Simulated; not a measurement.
# Tl3Au3Pd3, HSE06: a self-consistent calculation at fixed positions

Program: an electronic-structure code (development build), plane waves with its own PAW datasets. The cell is a known structure type with other elements put in, at an estimated volume. It was generated, and needn't be a real material.

## Input

Lengths are in Å, energies in eV and positions fractional. Keys for the starting density, mixing and convergence are left out.

```yaml
crystal:
  lattice:
    - [7.394761, 0.0, 0.0]
    - [-3.69738, 6.404052, 0.0]
    - [0.0, 0.0, 3.545118]
  atoms:
    - { symbol: Tl, position: [0.245, 0.0, 0.0] }
    - { symbol: Tl, position: [0.755, 0.755, 0.0] }
    - { symbol: Tl, position: [0.0, 0.245, 0.0] }
    - { symbol: Au, position: [0.585, 0.0, 0.5] }
    - { symbol: Au, position: [0.415, 0.415, 0.5] }
    - { symbol: Au, position: [0.0, 0.585, 0.5] }
    - { symbol: Pd, position: [0.3333, 0.6667, 0.0] }
    - { symbol: Pd, position: [0.6667, 0.3333, 0.0] }
    - { symbol: Pd, position: [0.0, 0.0, 0.5] }
kpoints:
  mp_grid: { grid: [2, 2, 3], shift: [0, 0, 0] }
magnetization:
  spin_polarized: false
scf:
  occupations: { method: fermi_dirac }
hamiltonian:
  pseudopotentials: { kind: paw }
  xc: hse06
basis:
  ecutwfc: 420
```

## Result

The hybrid ran on the mesh above. Its free energy and density were then corrected to a 3×3×5 mesh, by adding the change that a PBE run showed between the two meshes.

- Free energy: -94725.0804 eV per cell, -10525.0089 eV per atom (its zero depends on the PAW datasets)
- Valence electrons: 150
- k-points at the start of the run: 6
- Spin: not polarised

Electrons near each atom are the smooth valence density's integral over a sphere (radii in Å: Tl 1.40, Au 1.40, Pd 1.40). The spheres may overlap, only waves up to 11 Å⁻¹ are summed, and the values aren't ionic charges.

| Atom | Electrons |
|---|---|
| Tl 1 | 11.47 |
| Tl 2 | 11.47 |
| Tl 3 | 11.47 |
| Au 4 | 17.80 |
| Au 5 | 17.80 |
| Au 6 | 17.80 |
| Pd 7 | 17.31 |
| Pd 8 | 17.31 |
| Pd 9 | 17.89 |

Long-wave Fourier components of the smooth valence density, as its integral over the cell times exp(-iG·r), in electrons:

| h k l | d, Å | Re | Im |
|---|---|---|---|
| 1 0 0 | 6.404 | -0.53 | 0.00 |
| 0 1 0 | 6.404 | -0.53 | 0.00 |
| 1 -1 0 | 6.404 | -0.55 | 0.00 |
| 1 1 0 | 3.697 | 15.6 | 9.80 |
| 2 -1 0 | 3.697 | 15.6 | -9.80 |
| 1 -2 0 | 3.697 | 15.6 | 9.80 |
| 0 0 1 | 3.545 | -2.71 | 0.00 |
| 2 0 0 | 3.202 | 17.0 | 0.00 |
| 0 2 0 | 3.202 | 17.0 | 0.00 |
| 2 -2 0 | 3.202 | 17.0 | 0.00 |
| 1 0 1 | 3.102 | -7.68 | 0.00 |
| 1 0 -1 | 3.102 | -7.68 | 0.00 |
| 0 1 1 | 3.102 | -7.68 | 0.00 |
| 0 1 -1 | 3.102 | -7.68 | 0.00 |

This state isn't known to be the ground state.
